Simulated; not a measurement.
# Nb2La3N5O, a composed functional: a self-consistent calculation at fixed positions

Program: an electronic-structure code (development build), plane waves with its own PAW datasets. The cell is a crystal's, with a point defect. It was generated, and needn't be a real material.

## Input

Lengths are in Å, energies in eV and positions fractional. Keys for the starting density, mixing and convergence are left out.

```yaml
crystal:
  lattice:
    - [-0.000117, 4.036744, 0.000712]
    - [4.038342, -0.000117, -0.000923]
    - [2.021398, 2.016552, -9.994817]
  atoms:
    - { symbol: Nb, position: [0.38648, 0.389514, 0.215445] }
    - { symbol: Nb, position: [0.590881, 0.635309, 0.803204] }
    - { symbol: La, position: [0.004395, 0.997108, 0.995053] }
    - { symbol: La, position: [0.854128, 0.793282, 0.362835] }
    - { symbol: La, position: [0.186191, 0.167474, 0.628739] }
    - { symbol: "N", position: [0.295722, 0.302845, 0.401477] }
    - { symbol: "N", position: [0.700949, 0.731847, 0.604905] }
    - { symbol: "N", position: [0.944683, 0.412047, 0.173384] }
    - { symbol: O, position: [0.416942, 0.881778, 0.160835] }
    - { symbol: "N", position: [0.118535, 0.569525, 0.813381] }
    - { symbol: "N", position: [0.598125, 0.070983, 0.835361] }
kpoints:
  mp_grid: { grid: [5, 5, 2], shift: [0.5, 0.5, 0.5] }
magnetization:
  spin_polarized: false
scf:
  occupations: { method: cold, width: 0.0261 }
  lower_state_search: "off"
hamiltonian:
  pseudopotentials: { kind: paw }
  xc:
    exchange: { pbe: { weight: 1.0, kappa: 1.184, mu: 0.2029 } }
    correlation: pbe
total_charge: -1
basis:
  ecutwfc: 420
```

## Result

- Free energy: -30290.9796 eV per cell, -2753.7254 eV per atom (its zero depends on the PAW datasets)
- Energy extrapolated to zero smearing: -30290.9795 eV per cell
- Valence electrons: 91
- k-points at the start of the run: 25
- Spin: not polarised

Electrons near each atom are the smooth valence density's integral over a sphere (radii in Å: Nb 1.40, La 1.40, N 1.02, O 0.95). The spheres may overlap, only waves up to 11 Å⁻¹ are summed, and the values aren't ionic charges.

| Atom | Electrons |
|---|---|
| Nb 1 | 12.38 |
| Nb 2 | 12.41 |
| La 3 | 8.35 |
| La 4 | 8.40 |
| La 5 | 8.39 |
| N 6 | 5.02 |
| N 7 | 4.87 |
| N 8 | 5.00 |
| O 9 | 5.76 |
| N 10 | 5.02 |
| N 11 | 5.06 |

Long-wave Fourier components of the smooth valence density, as its integral over the cell times exp(-iG·r), in electrons:

| h k l | d, Å | Re | Im |
|---|---|---|---|
| 0 0 1 | 9.995 | 5.15 | -0.83 |
| 0 0 2 | 4.997 | -18.5 | 0.83 |
| 0 1 1 | 3.959 | -5.61 | 3.83 |
| 0 1 0 | 3.958 | -3.54 | 3.13 |
| 1 0 0 | 3.957 | -5.18 | -3.46 |
| 1 0 1 | 3.957 | -8.47 | -0.89 |
| 0 1 2 | 3.454 | 8.61 | -3.58 |
| 1 0 -1 | 3.453 | 6.33 | 1.43 |
| 0 1 -1 | 3.453 | 8.76 | -0.83 |
| 1 0 2 | 3.452 | 6.08 | 1.58 |
| 0 0 3 | 3.332 | -11.6 | 1.64 |
| 1 -1 0 | 2.855 | 16.0 | 3.98 |
| 1 1 1 | 2.855 | 16.3 | -1.74 |
| 0 1 3 | 2.842 | 16.2 | -1.05 |

This state isn't known to be the ground state.
